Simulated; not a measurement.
# Ir6Sn5B2, a composed functional: a self-consistent calculation at fixed positions

Program: an electronic-structure code (development build), plane waves with its own PAW datasets. The cell matches entry 1510730 of the Crystallography Open Database, at 1.000 times its volume per atom.

## Input

Lengths are in Å, energies in eV and positions fractional. Keys for the starting density, mixing and convergence are left out.

```yaml
crystal:
  lattice:
    - [6.589109, 0.0, 0.0]
    - [-3.294555, 5.706338, 0.0]
    - [0.0, 0.0, 5.591399]
  atoms:
    - { symbol: Ir, position: [0.2551, 0.0, 0.2545] }
    - { symbol: Ir, position: [0.7449, 0.7449, 0.7455] }
    - { symbol: Ir, position: [0.0, 0.2551, 0.2545] }
    - { symbol: Ir, position: [0.2551, 0.0, 0.7455] }
    - { symbol: Ir, position: [0.7449, 0.7449, 0.2545] }
    - { symbol: Ir, position: [0.0, 0.2551, 0.7455] }
    - { symbol: Sn, position: [0.3333, 0.6667, 0.5] }
    - { symbol: Sn, position: [0.6667, 0.3333, 0.5] }
    - { symbol: Sn, position: [0.0, 0.5968, 0.0] }
    - { symbol: Sn, position: [0.5968, 0.0, 0.0] }
    - { symbol: Sn, position: [0.4032, 0.4032, 0.0] }
    - { symbol: B, position: [0.0, 0.0, 0.0] }
    - { symbol: B, position: [0.0, 0.0, 0.5] }
kpoints:
  mp_grid: { grid: [3, 3, 3], shift: [0.0, 0.0, 0.0] }
magnetization:
  spin_polarized: false
scf:
  occupations: { method: fermi_dirac }
  lower_state_search: "off"
hamiltonian:
  pseudopotentials: { kind: paw }
  xc: { exchange: { b88: 0.31, pbe: 0.69 }, correlation: vwn5 }
basis:
  ecutwfc: 420
```

## Result

- Free energy: -102989.1976 eV per cell, -7922.2460 eV per atom (its zero depends on the PAW datasets)
- Energy extrapolated to zero smearing: -102989.1197 eV per cell
- Valence electrons: 178
- k-points at the start of the run: 8
- Spin: not polarised

Electrons near each atom are the smooth valence density's integral over a sphere (radii in Å: Ir 1.40, Sn 1.40, B 1.15). The spheres may overlap, only waves up to 11 Å⁻¹ are summed, and the values aren't ionic charges.

| Atom | Electrons |
|---|---|
| Ir 1 | 16.33 |
| Ir 2 | 16.33 |
| Ir 3 | 16.33 |
| Ir 4 | 16.33 |
| Ir 5 | 16.33 |
| Ir 6 | 16.33 |
| Sn 7 | 12.33 |
| Sn 8 | 12.33 |
| Sn 9 | 12.53 |
| Sn 10 | 12.53 |
| Sn 11 | 12.53 |
| B 12 | 3.34 |
| B 13 | 3.36 |

Long-wave Fourier components of the smooth valence density, as its integral over the cell times exp(-iG·r), in electrons:

| h k l | d, Å | Re | Im |
|---|---|---|---|
| 0 1 0 | 5.706 | 12.8 | 0.00 |
| 1 0 0 | 5.706 | 12.8 | 0.00 |
| 1 -1 0 | 5.706 | 12.8 | 0.00 |
| 0 0 1 | 5.591 | 9.08 | 0.00 |
| 0 1 1 | 3.994 | 2.95 | 0.00 |
| 0 1 -1 | 3.994 | 2.95 | 0.00 |
| 1 0 1 | 3.994 | 2.95 | 0.00 |
| 1 0 -1 | 3.994 | 2.95 | 0.00 |
| 1 -1 1 | 3.994 | 2.96 | 0.00 |
| 1 -1 -1 | 3.994 | 2.96 | 0.00 |
| 1 1 0 | 3.295 | -13.9 | -26.7 |
| 2 -1 0 | 3.295 | -13.9 | 26.7 |
| 1 -2 0 | 3.295 | -13.9 | -26.7 |
| 0 2 0 | 2.853 | -11.0 | 0.00 |

This state isn't known to be the ground state.
